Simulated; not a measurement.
# Cu2, r2SCAN with spin-orbit coupling: a self-consistent calculation at fixed positions

Program: an electronic-structure code (development build), plane waves with its own PAW datasets. The cell is a known structure type with other elements put in, at an estimated volume. It was generated, and needn't be a real material.

## Input

Lengths are in Å, energies in eV and positions fractional. Keys for the starting density, mixing and convergence are left out.

```yaml
crystal:
  lattice:
    - [2.711553, 0.0, 0.0]
    - [-1.355776, 2.348277, 0.0]
    - [0.0, 0.0, 4.337075]
  atoms:
    - { symbol: Cu, position: [0.3333, 0.6667, 0.25], spin: 1, spin_axis: [0.0, 0.0, 1.0] }
    - { symbol: Cu, position: [0.6666, 0.3333, 0.75], spin: 1, spin_axis: [0.0, 0.0, 1.0] }
kpoints:
  mp_grid: { grid: [8, 8, 4], shift: [0.0, 0.0, 0.0] }
magnetization:
  noncollinear: true
  spin_orbit: true
scf:
  occupations: { method: fermi_dirac, width: 0.1 }
hamiltonian:
  pseudopotentials: { kind: paw_fr }
  xc: r2scan
basis:
  ecutwfc: 500
```

## Result

- Free energy: -13258.7425 eV per cell, -6629.3712 eV per atom (its zero depends on the PAW datasets)
- Energy extrapolated to zero smearing: -13258.7267 eV per cell
- Valence electrons: 38
- k-points at the start of the run: 63
- Spin: spinor wavefunctions, with every site's spin moment under 0.01 μB

Electrons near each atom are the smooth valence density's integral over a sphere (radii in Å: Cu 1.40). The spheres may overlap, only waves up to 11 Å⁻¹ are summed, and the values aren't ionic charges.

| Atom | Electrons |
|---|---|
| Cu 1 | 18.50 |
| Cu 2 | 18.50 |

Long-wave Fourier components of the smooth valence density, as its integral over the cell times exp(-iG·r), in electrons:

| h k l | d, Å | Re | Im |
|---|---|---|---|
| 0 1 0 | 2.348 | -12.7 | 0.00 |
| 1 0 0 | 2.348 | -12.7 | 0.00 |
| 1 -1 0 | 2.348 | -12.7 | 0.00 |
| 0 0 2 | 2.168 | -24.2 | 0.00 |
| 0 1 1 | 2.065 | 20.2 | 0.00 |
| 0 1 -1 | 2.065 | -20.2 | 0.00 |
| 1 0 1 | 2.065 | -20.2 | -0.01 |
| 1 0 -1 | 2.065 | 20.2 | 0.01 |
| 1 -1 1 | 2.065 | 20.2 | 0.01 |
| 1 -1 -1 | 2.065 | -20.2 | -0.01 |
| 0 1 2 | 1.593 | 9.27 | 0.00 |
| 0 1 -2 | 1.593 | 9.27 | 0.00 |
| 1 0 2 | 1.593 | 9.27 | 0.00 |
| 1 0 -2 | 1.593 | 9.27 | 0.00 |

This state isn't known to be the ground state.
